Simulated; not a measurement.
# Zn6Ge3La2, a composed functional: a self-consistent calculation at fixed positions

Program: an electronic-structure code (development build), plane waves with its own PAW datasets. The cell is a slab in vacuum. It was generated, and needn't be a real material.

## Input

Lengths are in Å, energies in eV and positions fractional. Keys for the starting density, mixing and convergence are left out.

```yaml
crystal:
  lattice:
    - [7.750185, 0.0, 0.0]
    - [-3.92241, 7.989751, 0.0]
    - [0.0, 0.0, 19.89617719]
  atoms:
    - { symbol: Zn, position: [0.897177, 0.013274, 0.51296502] }
    - { symbol: Zn, position: [0.795885, 0.757143, 0.44317586] }
    - { symbol: Zn, position: [0.132324, 0.894178, 0.48279368] }
    - { symbol: Ge, position: [0.95484, 0.276081, 0.46536951] }
    - { symbol: Ge, position: [0.563733, 0.483225, 0.50463042] }
    - { symbol: Ge, position: [0.246067, 0.741075, 0.57278225] }
    - { symbol: La, position: [0.556377, 0.117337, 0.53847992] }
    - { symbol: La, position: [0.292452, 0.633433, 0.42721775] }
    - { symbol: Zn, position: [0.911277, 0.53001, 0.5135076] }
    - { symbol: Zn, position: [0.272833, 0.254204, 0.44936002] }
    - { symbol: Zn, position: [0.568272, 0.731048, 0.56894036] }
kpoints:
  mp_grid: { grid: [3, 3, 1], shift: [0.5, 0.0, 0.0] }
magnetization:
  spin_polarized: false
scf:
  occupations: { method: fermi_dirac }
  lower_state_search: "off"
hamiltonian:
  pseudopotentials: { kind: paw }
  xc:
    exchange: { pbe: { weight: 1.0, kappa: 0.598, mu: 0.2116 } }
    correlation: { pbe: { weight: 1.0, beta: 0.054 } }
efield:
  axis: 3
  dipole_correction: true
basis:
  ecutwfc: 420
```

## Result

- Free energy: -45248.4563 eV per cell, -4113.4960 eV per atom (its zero depends on the PAW datasets)
- Energy extrapolated to zero smearing: -45248.3230 eV per cell
- Valence electrons: 136
- k-points at the start of the run: 5
- Spin: not polarised

Electrons near each atom are the smooth valence density's integral over a sphere (radii in Å: Zn 1.40, Ge 1.40, La 1.40). The spheres may overlap, only waves up to 11 Å⁻¹ are summed, and the values aren't ionic charges.

| Atom | Electrons |
|---|---|
| Zn 1 | 11.27 |
| Zn 2 | 11.18 |
| Zn 3 | 11.25 |
| Ge 4 | 12.93 |
| Ge 5 | 12.96 |
| Ge 6 | 12.81 |
| La 7 | 8.14 |
| La 8 | 8.17 |
| Zn 9 | 11.17 |
| Zn 10 | 11.11 |
| Zn 11 | 11.10 |

Long-wave Fourier components of the smooth valence density, as its integral over the cell times exp(-iG·r), in electrons:

| h k l | d, Å | Re | Im |
|---|---|---|---|
| 0 0 1 | 19.896 | -128 | -0.78 |
| 0 0 2 | 9.948 | 108 | 1.74 |
| 0 1 0 | 7.990 | -7.34 | 18.7 |
| 0 1 1 | 7.414 | -1.32 | -13.6 |
| 0 1 -1 | 7.414 | 14.8 | -18.1 |
| 1 -1 0 | 6.989 | 8.61 | 4.16 |
| 1 0 0 | 6.957 | 7.80 | -1.02 |
| 0 0 3 | 6.632 | -80.2 | -3.09 |
| 1 -1 1 | 6.594 | -9.21 | -11.4 |
| 1 -1 -1 | 6.594 | -8.90 | 6.29 |
| 1 0 1 | 6.567 | -9.96 | -8.28 |
| 1 0 -1 | 6.567 | -7.33 | 7.33 |
| 0 1 2 | 6.229 | 9.35 | 4.40 |
| 0 1 -2 | 6.229 | -19.5 | 11.7 |

This state isn't known to be the ground state.
